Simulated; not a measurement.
# Se4BeCl3Sb6, a composed functional: a self-consistent calculation at fixed positions

Program: an electronic-structure code (development build), plane waves with its own PAW datasets. The cell is a crystal's, with a point defect. It was generated, and needn't be a real material.

## Input

Lengths are in Å, energies in eV and positions fractional. Keys for the starting density, mixing and convergence are left out.

```yaml
crystal:
  lattice:
    - [-4.71018, 4.687012, 4.636559]
    - [4.651596, -4.669106, 4.560069]
    - [4.513695, 4.472621, -4.618654]
  atoms:
    - { symbol: Se, position: [0.549192, 0.560108, 0.574092] }
    - { symbol: Se, position: [0.549612, 0.03877, 0.979892] }
    - { symbol: Se, position: [0.940312, 0.472167, 0.991527] }
    - { symbol: Se, position: [0.018431, 0.927047, 0.501494] }
    - { symbol: Be, position: [0.020011, 0.03661, 0.010579] }
    - { symbol: Cl, position: [0.522889, 0.953772, 0.448057] }
    - { symbol: Cl, position: [0.461206, 0.457252, 0.98083] }
    - { symbol: Cl, position: [0.999355, 0.458433, 0.514545] }
    - { symbol: Sb, position: [0.26658, 0.546552, 0.308579] }
    - { symbol: Sb, position: [0.694264, 0.953494, 0.158234] }
    - { symbol: Sb, position: [0.332563, 0.285544, 0.584143] }
    - { symbol: Sb, position: [0.169269, 0.757069, 0.966269] }
    - { symbol: Sb, position: [0.578631, 0.302751, 0.287525] }
    - { symbol: Sb, position: [0.933217, 0.184326, 0.727142] }
kpoints:
  mp_grid: { grid: [3, 3, 3], shift: [0.0, 0.0, 0.5] }
magnetization:
  spin_polarized: false
scf:
  occupations: { method: fermi_dirac, width: 0.1249 }
  lower_state_search: "off"
hamiltonian:
  pseudopotentials: { kind: paw }
  xc: { exchange: r2scan, correlation: pbe }
basis:
  ecutwfc: 500
```

## Result

- Free energy: -64237.5717 eV per cell, -4588.3980 eV per atom (its zero depends on the PAW datasets)
- Energy extrapolated to zero smearing: -64237.3719 eV per cell
- Valence electrons: 177
- k-points at the start of the run: 14
- Spin: not polarised

Electrons near each atom are the smooth valence density's integral over a sphere (radii in Å: Se 1.40, Be 1.31, Cl 1.28, Sb 1.40). The spheres may overlap, only waves up to 11 Å⁻¹ are summed, and the values aren't ionic charges.

| Atom | Electrons |
|---|---|
| Se 1 | 15.39 |
| Se 2 | 15.82 |
| Se 3 | 15.23 |
| Se 4 | 14.95 |
| Be 5 | 1.15 |
| Cl 6 | 6.21 |
| Cl 7 | 6.19 |
| Cl 8 | 6.17 |
| Sb 9 | 12.98 |
| Sb 10 | 13.59 |
| Sb 11 | 13.04 |
| Sb 12 | 12.95 |
| Sb 13 | 13.01 |
| Sb 14 | 12.97 |

Long-wave Fourier components of the smooth valence density, as its integral over the cell times exp(-iG·r), in electrons:

| h k l | d, Å | Re | Im |
|---|---|---|---|
| 1 -1 0 | 6.617 | -9.77 | 10.5 |
| 1 0 -1 | 6.531 | -0.97 | -7.77 |
| 1 0 0 | 6.499 | -9.43 | -0.12 |
| 0 1 -1 | 6.476 | 0.06 | 8.58 |
| 0 1 0 | 6.449 | -6.32 | -12.3 |
| 0 0 1 | 6.340 | -3.92 | -4.97 |
| 1 1 -1 | 4.598 | -50.9 | 1.87 |
| 1 -1 -1 | 4.579 | -52.9 | -11.5 |
| 1 -1 1 | 4.577 | -50.8 | 14.6 |
| 2 -1 -1 | 3.815 | -10.2 | 24.0 |
| 2 -1 0 | 3.808 | -19.3 | -6.08 |
| 2 0 -1 | 3.797 | 9.44 | -25.7 |
| 1 -2 1 | 3.782 | -13.9 | -9.68 |
| 1 -2 0 | 3.777 | -4.79 | 10.0 |

This state isn't known to be the ground state.
